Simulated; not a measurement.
# Ca4Tl4P2Zr2, a composed functional: a self-consistent calculation at fixed positions

Program: an electronic-structure code (development build), plane waves with its own PAW datasets. The cell is a stack of two films. It was generated, and needn't be a real material.

## Input

Lengths are in Å, energies in eV and positions fractional. Keys for the starting density, mixing and convergence are left out.

```yaml
crystal:
  lattice:
    - [4.496317, -0.039656, 0.030867]
    - [0.032985, -3.613344, 0.10312]
    - [0.123402, -0.495636, 16.82509]
  atoms:
    - { symbol: Ca, position: [0.797751, 0.211275, 0.046836] }
    - { symbol: Ca, position: [0.800197, 0.225169, 0.229122] }
    - { symbol: Ca, position: [0.785732, 0.206077, 0.41763] }
    - { symbol: Ca, position: [0.785409, 0.218524, 0.602641] }
    - { symbol: Tl, position: [0.289164, 0.724313, 0.142105] }
    - { symbol: Tl, position: [0.305927, 0.704622, 0.322856] }
    - { symbol: Tl, position: [0.290636, 0.720876, 0.506673] }
    - { symbol: Tl, position: [0.29778, 0.736218, 0.696821] }
    - { symbol: P, position: [0.920147, 0.297561, 0.813933] }
    - { symbol: P, position: [0.406124, 0.793283, 0.92398] }
    - { symbol: Zr, position: [0.42579, 0.294021, 0.812357] }
    - { symbol: Zr, position: [0.913221, 0.777063, 0.928014] }
kpoints:
  mp_grid: { grid: [4, 5, 1], shift: [0.5, 0.0, 0.0] }
magnetization:
  spin_polarized: false
scf:
  occupations: { method: fermi_dirac, width: 0.0526 }
  lower_state_search: "off"
hamiltonian:
  pseudopotentials: { kind: paw }
  xc: { exchange: pbe, correlation: vwn5 }
basis:
  ecutwfc: 420
```

## Result

- Free energy: -63515.1203 eV per cell, -5292.9267 eV per atom (its zero depends on the PAW datasets)
- Energy extrapolated to zero smearing: -63515.0791 eV per cell
- Valence electrons: 126
- k-points at the start of the run: 10
- Spin: not polarised

Electrons near each atom are the smooth valence density's integral over a sphere (radii in Å: Ca 1.40, Tl 1.40, P 1.39, Zr 1.40). The spheres may overlap, only waves up to 11 Å⁻¹ are summed, and the values aren't ionic charges.

| Atom | Electrons |
|---|---|
| Ca 1 | 8.71 |
| Ca 2 | 8.56 |
| Ca 3 | 8.56 |
| Ca 4 | 8.51 |
| Tl 5 | 11.45 |
| Tl 6 | 11.47 |
| Tl 7 | 11.47 |
| Tl 8 | 11.58 |
| P 9 | 5.20 |
| P 10 | 5.24 |
| Zr 11 | 10.75 |
| Zr 12 | 10.75 |

Long-wave Fourier components of the smooth valence density, as its integral over the cell times exp(-iG·r), in electrons:

| h k l | d, Å | Re | Im |
|---|---|---|---|
| 0 0 1 | 16.803 | 1.03 | 2.40 |
| 0 0 2 | 8.402 | -2.81 | 4.19 |
| 0 0 3 | 5.601 | -5.84 | 1.73 |
| 1 0 0 | 4.495 | -3.39 | -8.05 |
| 1 0 1 | 4.357 | 8.16 | 4.42 |
| 1 0 -1 | 4.328 | 2.37 | 10.7 |
| 0 0 4 | 4.201 | -3.14 | 1.31 |
| 1 0 2 | 3.986 | 6.72 | 12.4 |
| 1 0 -2 | 3.942 | 11.1 | 12.6 |
| 0 1 0 | 3.608 | -1.16 | 7.76 |
| 0 1 1 | 3.571 | 4.23 | -1.39 |
| 1 0 3 | 3.529 | -3.96 | 14.0 |
| 0 1 -1 | 3.487 | -0.77 | 0.24 |
| 1 0 -3 | 3.483 | 13.2 | -0.37 |

This state isn't known to be the ground state.
